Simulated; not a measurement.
# SnLuPd, a composed functional: a self-consistent calculation at fixed positions

Program: an electronic-structure code (development build), plane waves with its own PAW datasets. The cell is a known structure type with other elements put in, at an estimated volume. It was generated, and needn't be a real material.

## Input

Lengths are in Å, energies in eV and positions fractional. Keys for the starting density, mixing and convergence are left out.

```yaml
crystal:
  lattice:
    - [0.0, 3.212818, 3.212818]
    - [3.212818, 0.0, 3.212818]
    - [3.212818, 3.212818, 0.0]
  atoms:
    - { symbol: Sn, position: [0.0, 0.0, 0.0] }
    - { symbol: Lu, position: [0.5, 0.5, 0.5] }
    - { symbol: Pd, position: [0.25, 0.25, 0.25] }
kpoints:
  mp_grid: { grid: [5, 5, 5], shift: [0.0, 0.0, 0.0] }
magnetization:
  spin_polarized: false
scf:
  occupations: { method: fermi_dirac, width: 0.0582 }
  lower_state_search: "off"
hamiltonian:
  pseudopotentials: { kind: paw }
  xc: { exchange: { b88: 0.69, slater: 0.31 }, correlation: lyp }
basis:
  ecutwfc: 420
```

## Result

- Free energy: -27545.8101 eV per cell, -9181.9367 eV per atom (its zero depends on the PAW datasets)
- Energy extrapolated to zero smearing: -27545.7973 eV per cell
- Valence electrons: 57
- k-points at the start of the run: 10
- Spin: not polarised

Electrons near each atom are the smooth valence density's integral over a sphere (radii in Å: Sn 1.40, Lu 1.40, Pd 1.40). The spheres may overlap, only waves up to 11 Å⁻¹ are summed, and the values aren't ionic charges.

| Atom | Electrons |
|---|---|
| Sn 1 | 12.44 |
| Lu 2 | 22.96 |
| Pd 3 | 17.57 |

Long-wave Fourier components of the smooth valence density, as the integral over the cell of the density times exp(-iG·r), in electrons:

| h k l | d, Å | Re | Im |
|---|---|---|---|
| 0 0 1 | 3.710 | -9.51 | -13.5 |
| 0 1 0 | 3.710 | -9.51 | -13.5 |
| 1 0 0 | 3.710 | -9.51 | -13.5 |
| 1 1 1 | 3.710 | -9.51 | 13.5 |
| 0 1 1 | 3.213 | 14.2 | 0.00 |
| 1 0 1 | 3.213 | 14.2 | 0.00 |
| 1 1 0 | 3.213 | 14.2 | 0.00 |
| 0 1 -1 | 2.272 | 29.0 | 0.00 |
| 1 0 -1 | 2.272 | 29.0 | 0.00 |
| 1 1 2 | 2.272 | 29.0 | 0.00 |
| 1 2 1 | 2.272 | 29.0 | 0.00 |
| 1 -1 0 | 2.272 | 29.0 | 0.00 |
| 2 1 1 | 2.272 | 29.0 | 0.00 |
| 0 1 2 | 1.937 | -7.19 | 6.92 |

This state isn't known to be the ground state.
